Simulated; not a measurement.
# Ni5Th, PBE +U: a self-consistent calculation at fixed positions

Program: an electronic-structure code (development build), plane waves with its own PAW datasets. The cell is strained, with displaced atoms. It was generated, and needn't be a real material.

## Input

Lengths are in Å, energies in eV and positions fractional. Keys for the starting density, mixing and convergence are left out.

```yaml
crystal:
  lattice:
    - [4.976282, 0.013714, 3.9e-05]
    - [-2.476265, 4.289269, -0.007142]
    - [3.1e-05, -0.006672, 4.043908]
  atoms:
    - { symbol: Ni, position: [0.304981, 0.656123, 0.994995] }
    - { symbol: Ni, position: [0.678932, 0.343142, 0.034202] }
    - { symbol: Ni, position: [0.49911, 0.986207, 0.510716] }
    - { symbol: Ni, position: [0.48627, 0.51935, 0.521823] }
    - { symbol: Ni, position: [0.019903, 0.491696, 0.531066] }
    - { symbol: Th, position: [0.984992, 0.977814, 0.021772] }
kpoints:
  mp_grid: { grid: [4, 4, 5], shift: [0.0, 0.5, 0.5] }
magnetization:
  spin_polarized: false
scf:
  occupations: { method: gaussian, width: 0.2696 }
  lower_state_search: "off"
hamiltonian:
  pseudopotentials: { kind: paw }
  xc: pbe
  hubbard:
    projectors: all-electron-ortho-atomic
    sites: [{ species: Ni, l: d, u_eff: 4.33 }]
basis:
  ecutwfc: 420
```

## Result

- Free energy: -42423.8637 eV per cell, -7070.6439 eV per atom (its zero depends on the PAW datasets)
- Energy extrapolated to zero smearing: -42423.7700 eV per cell
- Valence electrons: 102
- k-points at the start of the run: 40
- Spin: not polarised

Electrons near each atom are the smooth valence density's integral over a sphere (radii in Å: Ni 1.38, Th 1.40). The spheres may overlap, only waves up to 11 Å⁻¹ are summed, and the values aren't ionic charges.

| Atom | Electrons |
|---|---|
| Ni 1 | 18.08 |
| Ni 2 | 17.91 |
| Ni 3 | 17.94 |
| Ni 4 | 17.97 |
| Ni 5 | 18.04 |
| Th 6 | 8.54 |

Eigenvalues of the Hubbard occupation matrices (for one spin):

- Ni 1 3d: 0.88 0.89 0.90 0.91 0.92
- Ni 2 3d: 0.88 0.88 0.91 0.91 0.92
- Ni 3 3d: 0.86 0.88 0.90 0.91 0.94
- Ni 4 3d: 0.86 0.88 0.90 0.92 0.94
- Ni 5 3d: 0.86 0.88 0.91 0.91 0.94

Long-wave Fourier components of the smooth valence density, as the integral over the cell of the density times exp(-iG·r), in electrons:

| h k l | d, Å | Re | Im |
|---|---|---|---|
| 1 0 0 | 4.316 | -21.2 | -3.35 |
| 0 1 0 | 4.296 | -26.4 | 3.32 |
| 1 -1 0 | 4.296 | -26.4 | 6.10 |
| 0 0 1 | 4.044 | -9.09 | 2.47 |
| 1 0 -1 | 2.954 | 3.51 | 1.98 |
| 0 1 -1 | 2.949 | 4.75 | 1.32 |
| 1 0 1 | 2.949 | 10.6 | 2.89 |
| 1 -1 1 | 2.947 | -1.57 | -7.82 |
| 1 -1 -1 | 2.942 | 5.98 | -5.90 |
| 0 1 1 | 2.940 | -1.01 | -4.07 |
| 1 1 0 | 2.488 | 14.2 | 1.15 |
| 2 -1 0 | 2.488 | 15.2 | 1.68 |
| 1 -2 0 | 2.476 | 15.0 | -4.01 |
| 2 0 0 | 2.158 | 18.8 | -2.04 |

This state isn't known to be the ground state. Spin polarisation was switched off, and a magnetic state may lie much lower.
